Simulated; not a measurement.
# TbMn12, r2SCAN: a self-consistent calculation at fixed positions

Program: an electronic-structure code (development build), plane waves with its own PAW datasets. The cell is a known structure type with other elements put in, then strained and with its atoms displaced. It was generated, and needn't be a real material.

## Input

Lengths are in Å, energies in eV and positions fractional. Keys for the starting density, mixing and convergence are left out.

```yaml
crystal:
  lattice:
    - [2.460779, 4.313784, 0.013808]
    - [-2.480512, 4.325176, 0.014886]
    - [-0.001759, 0.027031, 8.156282]
  atoms:
    - { symbol: Tb, position: [0.000354, 0.010983, 0.000654] }
    - { symbol: Mn, position: [0.352154, 0.326294, 0.49113] }
    - { symbol: Mn, position: [0.663567, 0.688967, 0.488717] }
    - { symbol: Mn, position: [0.339675, 0.308416, 0.010003] }
    - { symbol: Mn, position: [0.664982, 0.6778, 0.001118] }
    - { symbol: Mn, position: [0.011618, 0.986867, 0.673036] }
    - { symbol: Mn, position: [0.995094, 0.010706, 0.327579] }
    - { symbol: Mn, position: [0.495679, 0.486776, 0.74708] }
    - { symbol: Mn, position: [0.481673, 0.988678, 0.776139] }
    - { symbol: Mn, position: [0.999818, 0.507073, 0.750933] }
    - { symbol: Mn, position: [0.991447, 0.500288, 0.264277] }
    - { symbol: Mn, position: [0.502339, 0.022532, 0.257041] }
    - { symbol: Mn, position: [0.48179, 0.510154, 0.245307] }
kpoints:
  mp_grid: { grid: [4, 4, 3], shift: [0.5, 0.0, 0.0] }
magnetization:
  spin_polarized: false
scf:
  occupations: { method: fermi_dirac }
  lower_state_search: standard
hamiltonian:
  pseudopotentials: { kind: paw }
  xc: r2scan
basis:
  ecutwfc: 500
```

## Result

- Free energy: -56788.2596 eV per cell, -4368.3277 eV per atom (its zero depends on the PAW datasets)
- Energy extrapolated to zero smearing: -56787.9015 eV per cell
- Valence electrons: 199
- k-points at the start of the run: 24
- Spin: not polarised

Electrons near each atom are the smooth valence density's integral over a sphere (radii in Å: Tb 1.40, Mn 1.40). The spheres may overlap, only waves up to 11 Å⁻¹ are summed, and the values aren't ionic charges.

| Atom | Electrons |
|---|---|
| Tb 1 | 17.09 |
| Mn 2 | 14.66 |
| Mn 3 | 14.61 |
| Mn 4 | 14.91 |
| Mn 5 | 14.87 |
| Mn 6 | 14.54 |
| Mn 7 | 14.59 |
| Mn 8 | 14.91 |
| Mn 9 | 15.06 |
| Mn 10 | 14.92 |
| Mn 11 | 15.09 |
| Mn 12 | 15.20 |
| Mn 13 | 15.06 |

Long-wave Fourier components of the smooth valence density, as its integral over the cell times exp(-iG·r), in electrons:

| h k l | d, Å | Re | Im |
|---|---|---|---|
| 0 0 1 | 8.156 | 5.00 | -2.95 |
| 1 1 0 | 4.319 | -12.3 | 1.00 |
| 0 1 0 | 4.298 | -5.87 | -1.29 |
| 1 0 0 | 4.281 | -12.1 | -2.01 |
| 0 0 2 | 4.078 | -23.4 | 7.49 |
| 1 1 1 | 3.828 | 3.15 | -1.49 |
| 0 1 1 | 3.808 | 2.08 | -0.82 |
| 1 1 -1 | 3.807 | -1.17 | -4.17 |
| 0 1 -1 | 3.796 | 8.62 | -2.42 |
| 1 0 1 | 3.795 | 2.78 | 0.86 |
| 1 0 -1 | 3.786 | -0.88 | -1.99 |
| 1 1 2 | 2.975 | -0.92 | -9.15 |
| 0 1 2 | 2.964 | 3.89 | 2.34 |
| 1 0 2 | 2.957 | -4.32 | 0.86 |

This state isn't known to be the ground state.
